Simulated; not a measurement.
# O8Re2Bi2, a composed functional: a self-consistent calculation at fixed positions

Program: an electronic-structure code (development build), plane waves with its own PAW datasets. The cell matches entry 1522924 of the Crystallography Open Database, at 0.989 times its volume per atom.

## Input

Lengths are in Å, energies in eV and positions fractional. Keys for the starting density, mixing and convergence are left out.

```yaml
crystal:
  lattice:
    - [1.91264109, 7.43035407, 0.0]
    - [1.91264109, -7.43035407, 0.0]
    - [0.0, 0.0, -5.51422548]
  atoms:
    - { symbol: O, position: [0.188, 0.812, 0.515] }
    - { symbol: O, position: [0.812, 0.188, 0.015] }
    - { symbol: O, position: [0.812, 0.188, 0.485] }
    - { symbol: O, position: [0.188, 0.812, 0.985] }
    - { symbol: Re, position: [0.0839, 0.9161, 0.75] }
    - { symbol: Re, position: [0.9161, 0.0839, 0.25] }
    - { symbol: Bi, position: [0.312, 0.688, 0.75] }
    - { symbol: Bi, position: [0.688, 0.312, 0.25] }
    - { symbol: O, position: [0.591, 0.409, 0.75] }
    - { symbol: O, position: [0.409, 0.591, 0.25] }
    - { symbol: O, position: [0.0, 0.0, 0.0] }
    - { symbol: O, position: [0.0, 0.0, 0.5] }
kpoints:
  mp_grid: { grid: [5, 5, 3], shift: [0.0, 0.0, 0.5] }
magnetization:
  spin_polarized: false
scf:
  occupations: { method: fermi_dirac }
  lower_state_search: "off"
hamiltonian:
  pseudopotentials: { kind: paw }
  xc: { exchange: { b88: 0.89, rpw86: 0.11 }, correlation: pbesol }
basis:
  ecutwfc: 420
```

## Result

- Free energy: -51335.1150 eV per cell, -4277.9262 eV per atom (its zero depends on the PAW datasets)
- Energy extrapolated to zero smearing: -51335.0743 eV per cell
- Valence electrons: 108
- k-points at the start of the run: 18
- Spin: not polarised

Electrons near each atom are the smooth valence density's integral over a sphere (radii in Å: O 0.95, Re 1.40, Bi 1.40). The spheres may overlap, only waves up to 11 Å⁻¹ are summed, and the values aren't ionic charges.

| Atom | Electrons |
|---|---|
| O 1 | 5.74 |
| O 2 | 5.74 |
| O 3 | 5.74 |
| O 4 | 5.74 |
| Re 5 | 14.69 |
| Re 6 | 14.69 |
| Bi 7 | 12.68 |
| Bi 8 | 12.68 |
| O 9 | 5.80 |
| O 10 | 5.80 |
| O 11 | 5.83 |
| O 12 | 5.83 |

Long-wave Fourier components of the smooth valence density, as its integral over the cell times exp(-iG·r), in electrons:

| h k l | d, Å | Re | Im |
|---|---|---|---|
| 1 -1 0 | 7.430 | -5.66 | 0.00 |
| 1 -1 1 | 4.428 | 15.0 | 0.00 |
| 1 -1 -1 | 4.428 | -15.0 | 0.00 |
| 2 -2 0 | 3.715 | -6.11 | 0.00 |
| 1 0 0 | 3.704 | 18.6 | 0.00 |
| 0 1 0 | 3.704 | 18.6 | 0.00 |
| 2 -2 1 | 3.081 | 35.5 | 0.00 |
| 2 -2 -1 | 3.081 | -35.5 | 0.00 |
| 1 0 1 | 3.075 | 19.8 | 0.00 |
| 1 0 -1 | 3.075 | -19.8 | 0.00 |
| 0 1 1 | 3.075 | -19.8 | 0.00 |
| 0 1 -1 | 3.075 | 19.8 | 0.00 |
| 2 -1 0 | 3.028 | 8.01 | 0.00 |
| 1 -2 0 | 3.028 | 8.01 | 0.00 |

This state isn't known to be the ground state.
